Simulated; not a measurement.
# Cl4Sb4Hg6, r2SCAN: a self-consistent calculation at fixed positions

Program: an electronic-structure code (development build), plane waves with its own PAW datasets. The cell is a known structure type with other elements put in, at an estimated volume. It was generated, and needn't be a real material.

## Input

Lengths are in Å, energies in eV and positions fractional. Keys for the starting density, mixing and convergence are left out.

```yaml
crystal:
  lattice:
    - [-4.52252, 4.52252, 4.52252]
    - [4.52252, -4.52252, 4.52252]
    - [4.52252, 4.52252, -4.52252]
  atoms:
    - { symbol: Cl, position: [0.05, 0.05, 0.05] }
    - { symbol: Cl, position: [0.5, 0.0, 0.45] }
    - { symbol: Cl, position: [0.45, 0.5, 0.0] }
    - { symbol: Cl, position: [0.0, 0.45, 0.5] }
    - { symbol: Sb, position: [0.56, 0.56, 0.56] }
    - { symbol: Sb, position: [0.5, 0.0, 0.94] }
    - { symbol: Sb, position: [0.94, 0.5, 0.0] }
    - { symbol: Sb, position: [0.0, 0.94, 0.5] }
    - { symbol: Hg, position: [0.25, 0.562, 0.312] }
    - { symbol: Hg, position: [0.75, 0.938, 0.188] }
    - { symbol: Hg, position: [0.312, 0.25, 0.562] }
    - { symbol: Hg, position: [0.188, 0.75, 0.938] }
    - { symbol: Hg, position: [0.562, 0.312, 0.25] }
    - { symbol: Hg, position: [0.938, 0.188, 0.75] }
kpoints:
  mp_grid: { grid: [3, 3, 3], shift: [0.0, 0.0, 0.0] }
magnetization:
  spin_polarized: false
scf:
  occupations: { method: fermi_dirac, width: 0.0126 }
  lower_state_search: "off"
hamiltonian:
  pseudopotentials: { kind: paw }
  xc: r2scan
basis:
  ecutwfc: 500
```

## Result

- Free energy: -113297.9230 eV per cell, -8092.7088 eV per atom (its zero depends on the PAW datasets)
- Energy extrapolated to zero smearing: -113297.9198 eV per cell
- Valence electrons: 208
- k-points at the start of the run: 4
- Spin: not polarised

Electrons near each atom are the smooth valence density's integral over a sphere (radii in Å: Cl 1.28, Sb 1.40, Hg 1.40). The spheres may overlap, only waves up to 11 Å⁻¹ are summed, and the values aren't ionic charges.

| Atom | Electrons |
|---|---|
| Cl 1 | 6.20 |
| Cl 2 | 6.20 |
| Cl 3 | 6.20 |
| Cl 4 | 6.20 |
| Sb 5 | 13.22 |
| Sb 6 | 13.22 |
| Sb 7 | 13.22 |
| Sb 8 | 13.22 |
| Hg 9 | 18.71 |
| Hg 10 | 18.71 |
| Hg 11 | 18.71 |
| Hg 12 | 18.71 |
| Hg 13 | 18.71 |
| Hg 14 | 18.71 |

Long-wave Fourier components of the smooth valence density, as its integral over the cell times exp(-iG·r), in electrons:

| h k l | d, Å | Re | Im |
|---|---|---|---|
| 0 0 1 | 6.396 | 0.00 | -13.6 |
| 0 1 0 | 6.396 | 0.00 | -13.6 |
| 0 1 -1 | 6.396 | 0.00 | 13.6 |
| 1 0 0 | 6.396 | 0.00 | -13.6 |
| 1 0 -1 | 6.396 | 0.00 | -13.6 |
| 1 -1 0 | 6.396 | 0.00 | 13.6 |
| 1 1 -1 | 4.522 | -45.4 | 0.00 |
| 1 -1 1 | 4.522 | -45.4 | 0.00 |
| 1 -1 -1 | 4.522 | -45.4 | 0.00 |
| 0 1 1 | 3.693 | 16.7 | 28.0 |
| 0 1 -2 | 3.693 | 16.7 | 28.0 |
| 0 2 -1 | 3.693 | -16.7 | 28.0 |
| 1 0 1 | 3.693 | 16.7 | 28.0 |
| 1 0 -2 | 3.693 | -16.7 | -28.0 |

This state isn't known to be the ground state.
